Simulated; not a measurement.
# PdSbMn, PBE: a self-consistent calculation at fixed positions

Program: an electronic-structure code (development build), plane waves with its own PAW datasets. The cell is a known structure type with other elements put in, at an estimated volume. It was generated, and needn't be a real material.

## Input

Lengths are in Å, energies in eV and positions fractional. Keys for the starting density, mixing and convergence are left out.

```yaml
crystal:
  lattice:
    - [0.0, 3.10397232, 3.10397232]
    - [3.10397232, 0.0, 3.10397232]
    - [3.10397232, 3.10397232, 0.0]
  atoms:
    - { symbol: Pd, position: [0.25, 0.25, 0.25], spin: 1, spin_axis: [1.0, 0.0, 0.0] }
    - { symbol: Sb, position: [0.0, 0.0, 0.0] }
    - { symbol: Mn, position: [0.5, 0.5, 0.5], spin: 4.5, spin_axis: [1.0, 0.0, 0.0] }
kpoints:
  mp_grid: { grid: [5, 5, 5], shift: [0.0, 0.0, 0.0] }
magnetization:
  noncollinear: true
  spin_orbit: false
  spin_spiral: { q: [0.0, 0.0, 0.0] }
scf:
  occupations: { method: gaussian, width: 0.0229 }
hamiltonian:
  pseudopotentials: { kind: paw }
  xc: pbe
basis:
  ecutwfc: 420
```

## Result

- Free energy: -17356.8820 eV per cell, -5785.6273 eV per atom (its zero depends on the PAW datasets)
- Energy extrapolated to zero smearing: -17356.8814 eV per cell
- Valence electrons: 48
- k-points at the start of the run: 10
- Spin: spinor wavefunctions

Electrons near each atom are the smooth valence density's integral over a sphere (radii in Å: Pd 1.40, Sb 1.40, Mn 1.40). The spheres may overlap, only waves up to 11 Å⁻¹ are summed, and the values aren't ionic charges. The spin moments are the program's own, under a smooth weight round each atom that overlaps its neighbours', so an atom can show some of a neighbour's spin and they needn't add up to the total. Each is in the spiral's frame at its atom.

| Atom | Electrons | Spin moment (x, y, z), μB |
|---|---|---|
| Pd 1 | 17.53 | 0.12, 0.00, 0.00 |
| Sb 2 | 13.20 | -0.06, 0.00, 0.00 |
| Mn 3 | 14.08 | 3.66, 0.00, 0.00 |

Long-wave Fourier components of the smooth valence density, as its integral over the cell times exp(-iG·r), in electrons:

| h k l | d, Å | Re | Im |
|---|---|---|---|
| 0 0 1 | 3.584 | -1.26 | -13.2 |
| 0 1 0 | 3.584 | -1.26 | -13.2 |
| 1 0 0 | 3.584 | -1.26 | -13.2 |
| 1 1 1 | 3.584 | -1.26 | 13.2 |
| 0 1 1 | 3.104 | 7.68 | 0.00 |
| 1 0 1 | 3.104 | 7.68 | 0.00 |
| 1 1 0 | 3.104 | 7.68 | 0.00 |
| 0 1 -1 | 2.195 | 23.1 | 0.00 |
| 1 0 -1 | 2.195 | 23.1 | 0.00 |
| 1 1 2 | 2.195 | 23.1 | 0.00 |
| 1 2 1 | 2.195 | 23.1 | 0.00 |
| 1 -1 0 | 2.195 | 23.1 | 0.00 |
| 2 1 1 | 2.195 | 23.1 | 0.00 |
| 0 1 2 | 1.872 | -1.66 | 6.56 |

This state isn't known to be the ground state.
